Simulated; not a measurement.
# Si4S4Hf4, LDA: a self-consistent calculation at fixed positions

Program: an electronic-structure code (development build), plane waves with its own PAW datasets. The cell is a slab in vacuum. It was generated, and needn't be a real material.

## Input

Lengths are in Å, energies in eV and positions fractional. Keys for the starting density, mixing and convergence are left out.

```yaml
crystal:
  lattice:
    - [7.989874, 0.0, 0.0]
    - [-0.024264, -3.517673, 0.0]
    - [0.0, 0.0, 16.075637]
  atoms:
    - { symbol: Si, position: [0.9874, 0.039434, 0.155794] }
    - { symbol: Si, position: [0.978852, 0.924554, 0.382253] }
    - { symbol: Si, position: [0.994465, 0.513164, 0.049297] }
    - { symbol: Si, position: [0.008453, 0.512209, 0.272189] }
    - { symbol: S, position: [0.61789, 0.527731, 0.15841] }
    - { symbol: S, position: [0.613895, 0.464594, 0.37597] }
    - { symbol: S, position: [0.383124, 0.042724, 0.063841] }
    - { symbol: S, position: [0.413081, 0.014593, 0.276135] }
    - { symbol: Hf, position: [0.268064, 0.492544, 0.163548] }
    - { symbol: Hf, position: [0.279952, 0.499565, 0.379556] }
    - { symbol: Hf, position: [0.728651, 0.053762, 0.046931] }
    - { symbol: Hf, position: [0.733656, 0.015558, 0.277178] }
kpoints:
  mp_grid: { grid: [3, 5, 1], shift: [0.5, 0.5, 0.0] }
magnetization:
  spin_polarized: false
scf:
  occupations: { method: fermi_dirac }
  lower_state_search: "off"
hamiltonian:
  pseudopotentials: { kind: paw }
  xc: lda
basis:
  ecutwfc: 420
```

## Result

- Free energy: -67826.3788 eV per cell, -5652.1982 eV per atom (its zero depends on the PAW datasets)
- Energy extrapolated to zero smearing: -67826.2983 eV per cell
- Valence electrons: 144
- k-points at the start of the run: 8
- Spin: not polarised

Electrons near each atom are the smooth valence density's integral over a sphere (radii in Å: Si 1.40, S 1.32, Hf 1.40). The spheres may overlap, only waves up to 11 Å⁻¹ are summed, and the values aren't ionic charges.

| Atom | Electrons |
|---|---|
| Si 1 | 3.63 |
| Si 2 | 3.29 |
| Si 3 | 3.33 |
| Si 4 | 3.66 |
| S 5 | 5.40 |
| S 6 | 5.38 |
| S 7 | 5.35 |
| S 8 | 5.47 |
| Hf 9 | 24.08 |
| Hf 10 | 23.87 |
| Hf 11 | 23.92 |
| Hf 12 | 24.19 |

Long-wave Fourier components of the smooth valence density, as the integral over the cell of the density times exp(-iG·r), in electrons:

| h k l | d, Å | Re | Im |
|---|---|---|---|
| 0 0 1 | 16.076 | 20.6 | -99.8 |
| 0 0 2 | 8.038 | -17.6 | -5.13 |
| 1 0 0 | 7.990 | -16.0 | 1.63 |
| 1 0 1 | 7.155 | -5.22 | 31.3 |
| 1 0 -1 | 7.155 | 3.49 | 8.10 |
| 1 0 2 | 5.667 | 7.77 | 4.84 |
| 1 0 -2 | 5.667 | -3.33 | 6.53 |
| 0 0 3 | 5.359 | 21.5 | -23.0 |
| 1 0 3 | 4.450 | -20.4 | 32.1 |
| 1 0 -3 | 4.450 | 13.3 | 24.0 |
| 0 0 4 | 4.019 | -12.9 | -17.3 |
| 2 0 0 | 3.995 | -67.1 | 2.91 |
| 2 0 1 | 3.877 | -7.91 | 43.3 |
| 2 0 -1 | 3.877 | -13.3 | -50.3 |

This state isn't known to be the ground state.
